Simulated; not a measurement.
# Rb4As2F8Li2, PBE: a self-consistent calculation at fixed positions

Program: an electronic-structure code (development build), plane waves with its own PAW datasets. The cell is a known structure type with other elements put in, then strained and with its atoms displaced. It was generated, and needn't be a real material.

## Input

Lengths are in Å, energies in eV and positions fractional. Keys for the starting density, mixing and convergence are left out.

```yaml
crystal:
  lattice:
    - [5.750414, 0.037814, -0.047287]
    - [2.837169, -6.018069, -0.011068]
    - [0.06437, 0.017018, -8.033835]
  atoms:
    - { symbol: Rb, position: [0.40352, 0.188539, 0.982577] }
    - { symbol: Rb, position: [0.606013, 0.782965, 0.500941] }
    - { symbol: As, position: [0.29471, 0.382985, 0.565736] }
    - { symbol: As, position: [0.667615, 0.622224, 0.055462] }
    - { symbol: F, position: [0.149192, 0.653989, 0.514731] }
    - { symbol: F, position: [0.812063, 0.33704, 0.023631] }
    - { symbol: Rb, position: [0.95877, 0.11114, 0.351059] }
    - { symbol: Rb, position: [0.068063, 0.885011, 0.841987] }
    - { symbol: F, position: [0.356345, 0.272164, 0.361357] }
    - { symbol: F, position: [0.612286, 0.741824, 0.862916] }
    - { symbol: Li, position: [0.794575, 0.41599, 0.756865] }
    - { symbol: Li, position: [0.193119, 0.601487, 0.287543] }
    - { symbol: F, position: [0.123904, 0.289184, 0.656268] }
    - { symbol: F, position: [0.882315, 0.713149, 0.151728] }
    - { symbol: F, position: [0.596139, 0.27751, 0.65956] }
    - { symbol: F, position: [0.418384, 0.709626, 0.158808] }
kpoints:
  mp_grid: { grid: [4, 3, 3], shift: [0.0, 0.0, 0.0] }
magnetization:
  spin_polarized: false
scf:
  occupations: { method: fermi_dirac }
  lower_state_search: "off"
hamiltonian:
  pseudopotentials: { kind: paw }
  xc: pbe
basis:
  ecutwfc: 420
```

## Result

- Free energy: -29648.2028 eV per cell, -1853.0127 eV per atom (its zero depends on the PAW datasets)
- Energy extrapolated to zero smearing: -29648.1353 eV per cell
- Valence electrons: 128
- k-points at the start of the run: 19
- Spin: not polarised

Electrons near each atom are the smooth valence density's integral over a sphere (radii in Å: Rb 1.40, As 1.40, F 0.96, Li 1.40). The spheres may overlap, only waves up to 11 Å⁻¹ are summed, and the values aren't ionic charges.

| Atom | Electrons |
|---|---|
| Rb 1 | 7.50 |
| Rb 2 | 7.51 |
| As 3 | 17.39 |
| As 4 | 17.38 |
| F 5 | 6.87 |
| F 6 | 6.81 |
| Rb 7 | 7.50 |
| Rb 8 | 7.50 |
| F 9 | 6.79 |
| F 10 | 6.84 |
| Li 11 | 3.28 |
| Li 12 | 3.47 |
| F 13 | 7.01 |
| F 14 | 6.79 |
| F 15 | 6.82 |
| F 16 | 7.01 |

Long-wave Fourier components of the smooth valence density, as its integral over the cell times exp(-iG·r), in electrons:

| h k l | d, Å | Re | Im |
|---|---|---|---|
| 0 0 1 | 8.033 | -0.40 | 1.78 |
| 0 1 0 | 6.037 | -23.1 | 0.75 |
| 1 0 0 | 5.217 | -10.7 | -1.56 |
| 1 1 0 | 5.165 | -9.98 | -1.57 |
| 0 1 -1 | 4.835 | -10.6 | 19.0 |
| 0 1 1 | 4.816 | 13.7 | 19.7 |
| 1 0 1 | 4.409 | -1.22 | 28.5 |
| 1 1 1 | 4.370 | -0.85 | -30.8 |
| 1 0 -1 | 4.343 | -8.96 | 29.9 |
| 1 1 -1 | 4.319 | 7.33 | -28.3 |
| 0 0 2 | 4.016 | 20.2 | -16.2 |
| 0 1 -2 | 3.350 | -11.3 | -20.6 |
| 0 1 2 | 3.338 | -12.2 | 22.9 |
| 1 -1 0 | 3.317 | 22.9 | 1.77 |

This state isn't known to be the ground state.
